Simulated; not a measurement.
# ICsBr2, PBE: a self-consistent calculation at fixed positions

Program: an electronic-structure code (development build), plane waves with its own PAW datasets. The cell is a known structure type with other elements put in, then strained and with its atoms displaced. It was generated, and needn't be a real material.

## Input

Lengths are in Å, energies in eV and positions fractional. Keys for the starting density, mixing and convergence are left out.

```yaml
crystal:
  lattice:
    - [5.650395, 0.026682, -0.024002]
    - [1.895511, 5.289664, 0.025535]
    - [1.854658, 1.354546, 5.153552]
  atoms:
    - { symbol: I, position: [0.458403, 0.536395, 0.544409] }
    - { symbol: Cs, position: [0.959951, 0.027697, 0.024793] }
    - { symbol: Br, position: [0.262268, 0.31715, 0.303111] }
    - { symbol: Br, position: [0.703977, 0.723597, 0.731964] }
kpoints:
  mp_grid: { grid: [4, 4, 4], shift: [0.0, 0.0, 0.5] }
magnetization:
  spin_polarized: false
scf:
  occupations: { method: fermi_dirac }
  lower_state_search: "off"
hamiltonian:
  pseudopotentials: { kind: paw }
  xc: pbe
basis:
  ecutwfc: 420
```

## Result

- Free energy: -18753.8383 eV per cell, -4688.4596 eV per atom (its zero depends on the PAW datasets)
- Energy extrapolated to zero smearing: -18753.8383 eV per cell
- Valence electrons: 40
- k-points at the start of the run: 32
- Spin: not polarised

Electrons near each atom are the smooth valence density's integral over a sphere (radii in Å: I 1.40, Cs 1.40, Br 1.40). The spheres may overlap, only waves up to 11 Å⁻¹ are summed, and the values aren't ionic charges.

| Atom | Electrons |
|---|---|
| I 1 | 15.00 |
| Cs 2 | 6.68 |
| Br 3 | 6.04 |
| Br 4 | 6.06 |

Long-wave Fourier components of the smooth valence density, as its integral over the cell times exp(-iG·r), in electrons:

| h k l | d, Å | Re | Im |
|---|---|---|---|
| 1 0 0 | 5.159 | -9.60 | -2.34 |
| 0 0 1 | 5.153 | -9.83 | 3.11 |
| 0 1 0 | 5.101 | -10.7 | 2.46 |
| 1 1 0 | 4.215 | 9.59 | 0.98 |
| 0 1 1 | 4.210 | 8.14 | -5.89 |
| 1 1 1 | 4.209 | -1.68 | 1.98 |
| 1 0 1 | 4.174 | 9.27 | 0.29 |
| 1 0 -1 | 3.278 | 18.8 | 8.31 |
| 1 -1 0 | 3.232 | 18.6 | 7.87 |
| 0 1 -1 | 3.232 | 20.4 | 0.35 |
| 1 1 -1 | 2.758 | -7.54 | -2.35 |
| 1 -1 -1 | 2.757 | -6.01 | -5.53 |
| 2 1 1 | 2.756 | 15.1 | 0.52 |
| 1 1 2 | 2.753 | 13.5 | -6.04 |

This state isn't known to be the ground state.
